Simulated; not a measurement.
# FeSnAg2S4, r2SCAN with spin-orbit coupling: a self-consistent calculation at fixed positions

Program: an electronic-structure code (development build), plane waves with its own PAW datasets. The cell matches entry 1008963 of the Crystallography Open Database, at 1.043 times its volume per atom.

## Input

Lengths are in Å, energies in eV and positions fractional. Keys for the starting density, mixing and convergence are left out.

```yaml
crystal:
  lattice:
    - [0.0, 5.82057, 0.0]
    - [5.82057, 0.0, 0.0]
    - [2.910285, 2.910285, -5.556921]
  atoms:
    - { symbol: Fe, position: [0.0, 0.0, 0.0] }
    - { symbol: Sn, position: [0.5, 0.5, 0.0] }
    - { symbol: Ag, position: [0.25, 0.75, 0.5] }
    - { symbol: Ag, position: [0.75, 0.25, 0.5] }
    - { symbol: S, position: [0.377, 0.377, 0.736] }
    - { symbol: S, position: [0.623, 0.113, 0.264] }
    - { symbol: S, position: [0.887, 0.887, 0.736] }
    - { symbol: S, position: [0.113, 0.623, 0.264] }
kpoints:
  mp_grid: { grid: [4, 4, 3], shift: [0.5, 0.5, 0.5] }
magnetization:
  noncollinear: true
  spin_orbit: true
scf:
  occupations: { method: fermi_dirac }
hamiltonian:
  pseudopotentials: { kind: paw_fr }
  xc: r2scan
basis:
  ecutwfc: 500
```

## Result

- Free energy: -29327.2220 eV per cell, -3665.9027 eV per atom (its zero depends on the PAW datasets)
- Energy extrapolated to zero smearing: -29327.0895 eV per cell
- Valence electrons: 92
- k-points at the start of the run: 16
- Spin: spinor wavefunctions, with every site's spin moment under 0.01 μB

Electrons near each atom are the smooth valence density's integral over a sphere (radii in Å: Fe 1.40, Sn 1.40, Ag 1.40, S 1.32). The spheres may overlap, only waves up to 11 Å⁻¹ are summed, and the values aren't ionic charges.

| Atom | Electrons |
|---|---|
| Fe 1 | 15.14 |
| Sn 2 | 12.12 |
| Ag 3 | 18.21 |
| Ag 4 | 18.21 |
| S 5 | 5.35 |
| S 6 | 5.35 |
| S 7 | 5.35 |
| S 8 | 5.35 |

Long-wave Fourier components of the smooth valence density, as its integral over the cell times exp(-iG·r), in electrons:

| h k l | d, Å | Re | Im |
|---|---|---|---|
| 0 0 1 | 5.557 | -9.22 | 0.00 |
| 0 1 0 | 5.156 | 3.26 | 0.00 |
| 0 1 1 | 5.156 | 3.26 | 0.00 |
| 1 0 0 | 5.156 | 3.26 | 0.00 |
| 1 0 1 | 5.156 | 3.26 | 0.00 |
| 1 1 1 | 4.116 | -7.13 | 0.00 |
| 1 -1 0 | 4.116 | -7.13 | 0.00 |
| 1 1 0 | 3.307 | 47.6 | 12.1 |
| 1 1 2 | 3.307 | 47.6 | -12.1 |
| 1 -1 1 | 3.307 | 47.6 | 12.1 |
| 1 -1 -1 | 3.307 | 47.6 | -12.1 |
| 0 1 2 | 3.125 | 3.03 | 0.00 |
| 0 1 -1 | 3.125 | 3.04 | 0.00 |
| 1 0 2 | 3.125 | 3.03 | 0.00 |

A later search on this cell and these settings reached a lower state, so the state above isn't the ground state.
